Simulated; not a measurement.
# KNbF3, r2SCAN: a self-consistent calculation at fixed positions

Program: an electronic-structure code (development build), plane waves with its own PAW datasets. The cell is a known structure type with other elements put in, at an estimated volume. It was generated, and needn't be a real material.

## Input

Lengths are in Å, energies in eV and positions fractional. Keys for the starting density, mixing and convergence are left out.

```yaml
crystal:
  lattice:
    - [4.075882, 0.0, 0.0]
    - [0.0, 4.075882, 0.0]
    - [0.0, 0.0, 4.075882]
  atoms:
    - { symbol: K, position: [0.0, 0.0, 0.0] }
    - { symbol: Nb, position: [0.5, 0.5, 0.5] }
    - { symbol: F, position: [0.5, 0.5, 0.0] }
    - { symbol: F, position: [0.0, 0.5, 0.5] }
    - { symbol: F, position: [0.5, 0.0, 0.5] }
kpoints:
  mp_grid: { grid: [5, 5, 5], shift: [0.0, 0.0, 0.0] }
magnetization:
  spin_polarized: false
scf:
  occupations: { method: fermi_dirac }
  lower_state_search: "off"
hamiltonian:
  pseudopotentials: { kind: paw }
  xc: r2scan
basis:
  ecutwfc: 500
```

## Result

- Free energy: -8537.5879 eV per cell, -1707.5176 eV per atom (its zero depends on the PAW datasets)
- Energy extrapolated to zero smearing: -8537.5228 eV per cell
- Valence electrons: 43
- k-points at the start of the run: 10
- Spin: not polarised

Electrons near each atom are the smooth valence density's integral over a sphere (radii in Å: K 1.40, Nb 1.40, F 0.96). The spheres may overlap, only waves up to 11 Å⁻¹ are summed, and the values aren't ionic charges.

| Atom | Electrons |
|---|---|
| K 1 | 7.86 |
| Nb 2 | 12.05 |
| F 3 | 6.82 |
| F 4 | 6.82 |
| F 5 | 6.82 |

Long-wave Fourier components of the smooth valence density, as its integral over the cell times exp(-iG·r), in electrons:

| h k l | d, Å | Re | Im |
|---|---|---|---|
| 0 0 1 | 4.076 | -8.83 | 0.00 |
| 0 1 0 | 4.076 | -8.83 | 0.00 |
| 1 0 0 | 4.076 | -8.83 | 0.00 |
| 0 1 1 | 2.882 | 6.10 | 0.00 |
| 0 1 -1 | 2.882 | 6.10 | 0.00 |
| 1 0 1 | 2.882 | 6.10 | 0.00 |
| 1 0 -1 | 2.882 | 6.10 | 0.00 |
| 1 1 0 | 2.882 | 6.10 | 0.00 |
| 1 -1 0 | 2.882 | 6.10 | 0.00 |
| 1 1 1 | 2.353 | 12.8 | 0.00 |
| 1 1 -1 | 2.353 | 12.8 | 0.00 |
| 1 -1 1 | 2.353 | 12.8 | 0.00 |
| 1 -1 -1 | 2.353 | 12.8 | 0.00 |
| 0 0 2 | 2.038 | 19.2 | 0.00 |

This state isn't known to be the ground state.
